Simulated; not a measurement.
# Sr2ZnN2, PBE: a self-consistent calculation at fixed positions

Program: an electronic-structure code (development build), plane waves with its own PAW datasets. The cell is strained, with displaced atoms. It was generated, and needn't be a real material.

## Input

Lengths are in Å, energies in eV and positions fractional. Keys for the starting density, mixing and convergence are left out.

```yaml
crystal:
  lattice:
    - [0.033831, 3.965612, -0.000818]
    - [3.930584, 0.033831, -0.009576]
    - [1.998266, 2.001093, -6.681542]
  atoms:
    - { symbol: Sr, position: [0.298877, 0.348426, 0.346] }
    - { symbol: Sr, position: [0.649808, 0.665901, 0.690532] }
    - { symbol: Zn, position: [0.973459, 0.980382, 0.029602] }
    - { symbol: "N", position: [0.148834, 0.210102, 0.700796] }
    - { symbol: "N", position: [0.894438, 0.881813, 0.297172] }
kpoints:
  mp_grid: { grid: [5, 5, 3], shift: [0.5, 0.0, 0.0] }
magnetization:
  spin_polarized: false
scf:
  occupations: { method: methfessel_paxton, width: 0.0335 }
  lower_state_search: "off"
hamiltonian:
  pseudopotentials: { kind: paw }
  xc: pbe
basis:
  ecutwfc: 420
```

## Result

- Free energy: -11177.5455 eV per cell, -2235.5091 eV per atom (its zero depends on the PAW datasets)
- Energy extrapolated to zero smearing: -11177.5455 eV per cell
- Valence electrons: 42
- k-points at the start of the run: 38
- Spin: not polarised

Electrons near each atom are the smooth valence density's integral over a sphere (radii in Å: Sr 1.40, Zn 1.40, N 1.02). The spheres may overlap, only waves up to 11 Å⁻¹ are summed, and the values aren't ionic charges.

| Atom | Electrons |
|---|---|
| Sr 1 | 8.15 |
| Sr 2 | 8.08 |
| Zn 3 | 11.55 |
| N 4 | 4.63 |
| N 5 | 4.75 |

Long-wave Fourier components of the smooth valence density, as the integral over the cell of the density times exp(-iG·r), in electrons:

| h k l | d, Å | Re | Im |
|---|---|---|---|
| 0 0 1 | 6.676 | 0.17 | -1.14 |
| 1 0 1 | 3.801 | 6.54 | -0.98 |
| 1 0 0 | 3.801 | 9.78 | -0.11 |
| 0 1 1 | 3.775 | 9.02 | -1.19 |
| 0 1 0 | 3.765 | 7.03 | 0.19 |
| 0 0 2 | 3.338 | -4.04 | -1.98 |
| 1 0 2 | 2.961 | 10.5 | -1.49 |
| 1 0 -1 | 2.960 | 10.6 | 6.25 |
| 0 1 2 | 2.953 | 10.9 | -2.84 |
| 0 1 -1 | 2.939 | 10.6 | 5.09 |
| 1 1 1 | 2.816 | 22.6 | -1.82 |
| 1 -1 0 | 2.768 | 22.3 | 2.99 |
| 1 1 2 | 2.598 | 2.40 | 0.54 |
| 1 1 0 | 2.591 | 2.05 | 2.42 |

This state isn't known to be the ground state.
